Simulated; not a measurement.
# Au2La2Mg3, a composed functional: a self-consistent calculation at fixed positions

Program: an electronic-structure code (development build), plane waves with its own PAW datasets. The cell is a crystal's, with a point defect. It was generated, and needn't be a real material.

## Input

Lengths are in Å, energies in eV and positions fractional. Keys for the starting density, mixing and convergence are left out.

```yaml
crystal:
  lattice:
    - [4.484099, 0.002818, -0.003176]
    - [2.23874, -5.250214, -0.001379]
    - [0.005689, 0.000319, -8.021449]
  atoms:
    - { symbol: Au, position: [0.773556, 0.445316, 0.745688] }
    - { symbol: Au, position: [0.244765, 0.543461, 0.24542] }
    - { symbol: La, position: [0.076111, 0.863908, 0.745368] }
    - { symbol: La, position: [0.944489, 0.12089, 0.244297] }
    - { symbol: Mg, position: [0.367859, 0.299374, 0.945979] }
    - { symbol: Mg, position: [0.645289, 0.712079, 0.438699] }
    - { symbol: Mg, position: [0.63659, 0.693578, 0.047569] }
kpoints:
  mp_grid: { grid: [4, 4, 3], shift: [0.0, 0.0, 0.5] }
magnetization:
  spin_polarized: false
scf:
  occupations: { method: fermi_dirac }
  lower_state_search: "off"
hamiltonian:
  pseudopotentials: { kind: paw }
  xc:
    exchange: { pbe: { weight: 1.0, kappa: 1.143, mu: 0.1959 } }
    correlation: pbe
basis:
  ecutwfc: 420
```

## Result

- Free energy: -44466.8583 eV per cell, -6352.4083 eV per atom (its zero depends on the PAW datasets)
- Energy extrapolated to zero smearing: -44466.7724 eV per cell
- Valence electrons: 90
- k-points at the start of the run: 26
- Spin: not polarised

Electrons near each atom are the smooth valence density's integral over a sphere (radii in Å: Au 1.40, La 1.40, Mg 1.40). The spheres may overlap, only waves up to 11 Å⁻¹ are summed, and the values aren't ionic charges.

| Atom | Electrons |
|---|---|
| Au 1 | 17.87 |
| Au 2 | 17.92 |
| La 3 | 8.19 |
| La 4 | 8.20 |
| Mg 5 | 8.99 |
| Mg 6 | 8.95 |
| Mg 7 | 9.02 |

Long-wave Fourier components of the smooth valence density, as its integral over the cell times exp(-iG·r), in electrons:

| h k l | d, Å | Re | Im |
|---|---|---|---|
| 0 0 1 | 8.021 | 9.18 | -3.15 |
| 0 1 0 | 5.252 | -28.0 | 7.67 |
| 0 1 -1 | 4.394 | -10.8 | -8.03 |
| 0 1 1 | 4.394 | 4.42 | -6.85 |
| 1 0 0 | 4.126 | -1.95 | 5.57 |
| 1 1 0 | 4.122 | 4.58 | -6.61 |
| 0 0 2 | 4.011 | -21.9 | 3.62 |
| 1 0 1 | 3.671 | -22.3 | -3.20 |
| 1 1 1 | 3.668 | 13.5 | 7.03 |
| 1 0 -1 | 3.667 | 11.6 | -8.77 |
| 1 1 -1 | 3.664 | -18.6 | 4.88 |
| 0 1 -2 | 3.188 | 9.24 | 5.99 |
| 0 1 2 | 3.187 | 15.5 | 5.57 |
| 1 0 2 | 2.878 | -17.0 | 0.94 |

This state isn't known to be the ground state.
